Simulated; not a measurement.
# Mn2Se8Lu4, BLYP: a self-consistent calculation at fixed positions

Program: an electronic-structure code (development build), plane waves with its own PAW datasets. The cell is a known structure type with other elements put in, then strained and with its atoms displaced. It was generated, and needn't be a real material.

## Input

Lengths are in Å, energies in eV and positions fractional. Keys for the starting density, mixing and convergence are left out.

```yaml
crystal:
  lattice:
    - [-0.005155, 5.896443, 5.849769]
    - [5.90203, 0.099972, 5.744642]
    - [5.905061, 5.794347, 0.096941]
  atoms:
    - { symbol: Mn, position: [0.996666, 0.981467, 0.007405] }
    - { symbol: Mn, position: [0.250798, 0.237432, 0.243307] }
    - { symbol: Se, position: [0.395668, 0.358587, 0.380336] }
    - { symbol: Se, position: [0.39073, 0.8592, 0.867685] }
    - { symbol: Se, position: [0.377718, 0.357641, 0.878811] }
    - { symbol: Se, position: [0.8745, 0.406649, 0.854184] }
    - { symbol: Se, position: [0.884164, 0.371693, 0.367713] }
    - { symbol: Se, position: [0.898896, 0.851957, 0.879501] }
    - { symbol: Se, position: [0.36926, 0.868012, 0.39127] }
    - { symbol: Se, position: [0.866182, 0.854988, 0.378801] }
    - { symbol: Lu, position: [0.639066, 0.609449, 0.621455] }
    - { symbol: Lu, position: [0.122681, 0.636292, 0.597963] }
    - { symbol: Lu, position: [0.627345, 0.634051, 0.12047] }
    - { symbol: Lu, position: [0.62132, 0.122108, 0.643083] }
kpoints:
  mp_grid: { grid: [3, 3, 3], shift: [0.5, 0.5, 0.5] }
magnetization:
  spin_polarized: false
scf:
  occupations: { method: fermi_dirac }
  lower_state_search: "off"
hamiltonian:
  pseudopotentials: { kind: paw }
  xc: blyp
basis:
  ecutwfc: 420
```

## Result

- Free energy: -110692.3446 eV per cell, -7906.5960 eV per atom (its zero depends on the PAW datasets)
- Energy extrapolated to zero smearing: -110692.0002 eV per cell
- Valence electrons: 258
- k-points at the start of the run: 14
- Spin: not polarised

Electrons near each atom are the smooth valence density's integral over a sphere (radii in Å: Mn 1.40, Se 1.40, Lu 1.40). The spheres may overlap, only waves up to 11 Å⁻¹ are summed, and the values aren't ionic charges.

| Atom | Electrons |
|---|---|
| Mn 1 | 14.10 |
| Mn 2 | 14.20 |
| Se 3 | 15.05 |
| Se 4 | 15.08 |
| Se 5 | 15.11 |
| Se 6 | 15.13 |
| Se 7 | 15.09 |
| Se 8 | 15.12 |
| Se 9 | 15.13 |
| Se 10 | 15.17 |
| Lu 11 | 22.81 |
| Lu 12 | 22.79 |
| Lu 13 | 22.75 |
| Lu 14 | 22.74 |

Long-wave Fourier components of the smooth valence density, as its integral over the cell times exp(-iG·r), in electrons:

| h k l | d, Å | Re | Im |
|---|---|---|---|
| 1 0 0 | 6.798 | -17.5 | 20.7 |
| 1 1 1 | 6.790 | -19.9 | -15.8 |
| 0 0 1 | 6.637 | -20.6 | 19.0 |
| 0 1 0 | 6.633 | -20.2 | 24.5 |
| 0 1 1 | 5.906 | 2.76 | -0.64 |
| 1 0 1 | 5.793 | -4.93 | -1.60 |
| 1 1 0 | 5.746 | -6.74 | 0.85 |
| 2 1 1 | 4.153 | 24.2 | 8.11 |
| 1 -1 0 | 4.136 | 23.1 | -15.1 |
| 1 1 2 | 4.135 | 22.8 | 4.44 |
| 1 0 -1 | 4.121 | 23.8 | 4.12 |
| 1 2 1 | 4.116 | 23.2 | 11.5 |
| 0 1 -1 | 4.010 | 24.0 | 1.26 |
| 1 -1 -1 | 3.560 | 36.2 | 40.8 |

This state isn't known to be the ground state.
